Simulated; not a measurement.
# Pd2Ga4Tm2, PBE: a self-consistent calculation at fixed positions

Program: an electronic-structure code (development build), plane waves with its own PAW datasets. The cell is strained, with displaced atoms. It was generated, and needn't be a real material.

## Input

Lengths are in Å, energies in eV and positions fractional. Keys for the starting density, mixing and convergence are left out.

```yaml
crystal:
  lattice:
    - [4.182295, 0.012665, 0.065485]
    - [2.076634, -4.879638, -0.212881]
    - [-0.098875, -0.323626, -6.685073]
  atoms:
    - { symbol: Pd, position: [0.812044, 0.402201, 0.747576] }
    - { symbol: Pd, position: [0.20704, 0.603015, 0.248926] }
    - { symbol: Ga, position: [0.370806, 0.256971, 0.935925] }
    - { symbol: Ga, position: [0.621011, 0.741997, 0.437211] }
    - { symbol: Ga, position: [0.626713, 0.736944, 0.054636] }
    - { symbol: Ga, position: [0.359066, 0.264506, 0.56175] }
    - { symbol: Tm, position: [0.090742, 0.826626, 0.748354] }
    - { symbol: Tm, position: [0.911202, 0.175727, 0.24844] }
kpoints:
  mp_grid: { grid: [5, 4, 3], shift: [0.0, 0.5, 0.5] }
magnetization:
  spin_polarized: false
scf:
  occupations: { method: fermi_dirac }
  lower_state_search: "off"
hamiltonian:
  pseudopotentials: { kind: paw }
  xc: pbe
basis:
  ecutwfc: 420
```

## Result

- Free energy: -54905.4660 eV per cell, -6863.1832 eV per atom (its zero depends on the PAW datasets)
- Energy extrapolated to zero smearing: -54905.0794 eV per cell
- Valence electrons: 134
- k-points at the start of the run: 30
- Spin: not polarised

Electrons near each atom are the smooth valence density's integral over a sphere (radii in Å: Pd 1.40, Ga 1.40, Tm 1.40). The spheres may overlap, only waves up to 11 Å⁻¹ are summed, and the values aren't ionic charges.

| Atom | Electrons |
|---|---|
| Pd 1 | 17.64 |
| Pd 2 | 17.62 |
| Ga 3 | 12.38 |
| Ga 4 | 12.32 |
| Ga 5 | 12.34 |
| Ga 6 | 12.34 |
| Tm 7 | 21.01 |
| Tm 8 | 21.00 |

Long-wave Fourier components of the smooth valence density, as its integral over the cell times exp(-iG·r), in electrons:

| h k l | d, Å | Re | Im |
|---|---|---|---|
| 0 0 1 | 6.658 | 0.03 | 0.59 |
| 0 1 0 | 4.868 | -9.65 | 0.28 |
| 0 1 1 | 4.128 | -0.08 | -0.02 |
| 1 0 0 | 3.847 | 10.9 | -1.71 |
| 1 1 0 | 3.836 | 11.0 | -2.00 |
| 0 1 -1 | 3.758 | 0.65 | 0.13 |
| 1 0 -1 | 3.431 | -4.83 | -0.64 |
| 1 1 1 | 3.340 | -3.40 | -2.19 |
| 0 0 2 | 3.329 | -30.8 | -0.30 |
| 1 1 -1 | 3.308 | 3.52 | 2.41 |
| 1 0 1 | 3.239 | 4.09 | 2.09 |
| 0 1 2 | 2.883 | 1.85 | 0.99 |
| 0 1 -2 | 2.630 | 2.41 | -0.09 |
| 1 0 -2 | 2.604 | -47.3 | 2.10 |

This state isn't known to be the ground state.
